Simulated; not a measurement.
# Pb3Se3TlLi3, PBEsol: a self-consistent calculation at fixed positions

Program: an electronic-structure code (development build), plane waves with its own PAW datasets. The cell is a stack of two films. It was generated, and needn't be a real material.

## Input

Lengths are in Å, energies in eV and positions fractional. Keys for the starting density, mixing and convergence are left out.

```yaml
crystal:
  lattice:
    - [4.405088, 0.07442, -0.045679]
    - [2.138094, -4.01309, -0.117654]
    - [-0.149069, 0.357291, 15.563919]
  atoms:
    - { symbol: Pb, position: [0.346659, 0.487345, 0.042411] }
    - { symbol: Pb, position: [0.708725, 0.875448, 0.284388] }
    - { symbol: Pb, position: [0.970941, 0.153653, 0.501177] }
    - { symbol: Se, position: [0.967445, 0.199685, 0.153268] }
    - { symbol: Se, position: [0.293398, 0.512052, 0.385491] }
    - { symbol: Se, position: [0.616576, 0.889666, 0.609732] }
    - { symbol: Tl, position: [0.167787, 0.263284, 0.728146] }
    - { symbol: Li, position: [0.475967, 0.59498, 0.78677] }
    - { symbol: Li, position: [0.162007, 0.248616, 0.933127] }
    - { symbol: Li, position: [0.814942, 0.95776, 0.854429] }
kpoints:
  mp_grid: { grid: [5, 5, 2], shift: [0.5, 0.0, 0.5] }
magnetization:
  spin_polarized: false
scf:
  occupations: { method: fermi_dirac }
  lower_state_search: "off"
hamiltonian:
  pseudopotentials: { kind: paw }
  xc: pbesol
basis:
  ecutwfc: 420
```

## Result

- Free energy: -63443.1258 eV per cell, -6344.3126 eV per atom (its zero depends on the PAW datasets)
- Energy extrapolated to zero smearing: -63443.0518 eV per cell
- Valence electrons: 112
- k-points at the start of the run: 25
- Spin: not polarised

Electrons near each atom are the smooth valence density's integral over a sphere (radii in Å: Pb 1.40, Se 1.40, Tl 1.40, Li 1.40). The spheres may overlap, only waves up to 11 Å⁻¹ are summed, and the values aren't ionic charges.

| Atom | Electrons |
|---|---|
| Pb 1 | 11.92 |
| Pb 2 | 11.84 |
| Pb 3 | 11.85 |
| Se 4 | 14.80 |
| Se 5 | 14.91 |
| Se 6 | 14.90 |
| Tl 7 | 11.32 |
| Li 8 | 2.65 |
| Li 9 | 2.76 |
| Li 10 | 2.49 |

Long-wave Fourier components of the smooth valence density, as its integral over the cell times exp(-iG·r), in electrons:

| h k l | d, Å | Re | Im |
|---|---|---|---|
| 0 0 1 | 15.549 | -15.0 | -11.2 |
| 0 0 2 | 7.774 | -0.99 | -12.6 |
| 0 0 3 | 5.183 | 5.29 | -9.75 |
| 0 1 0 | 4.045 | 3.18 | -14.1 |
| 0 1 -1 | 3.961 | -10.5 | -14.8 |
| 1 0 0 | 3.923 | 5.11 | -5.97 |
| 0 0 4 | 3.887 | -6.80 | -4.81 |
| 0 1 1 | 3.871 | -10.6 | -1.87 |
| 1 1 0 | 3.814 | -6.12 | 3.98 |
| 1 0 1 | 3.807 | 5.90 | -12.9 |
| 1 0 -1 | 3.800 | 1.06 | 0.36 |
| 1 1 -1 | 3.739 | 1.28 | 13.7 |
| 1 1 1 | 3.670 | 17.5 | -17.0 |
| 0 1 -2 | 3.659 | 1.19 | 14.0 |

This state isn't known to be the ground state.
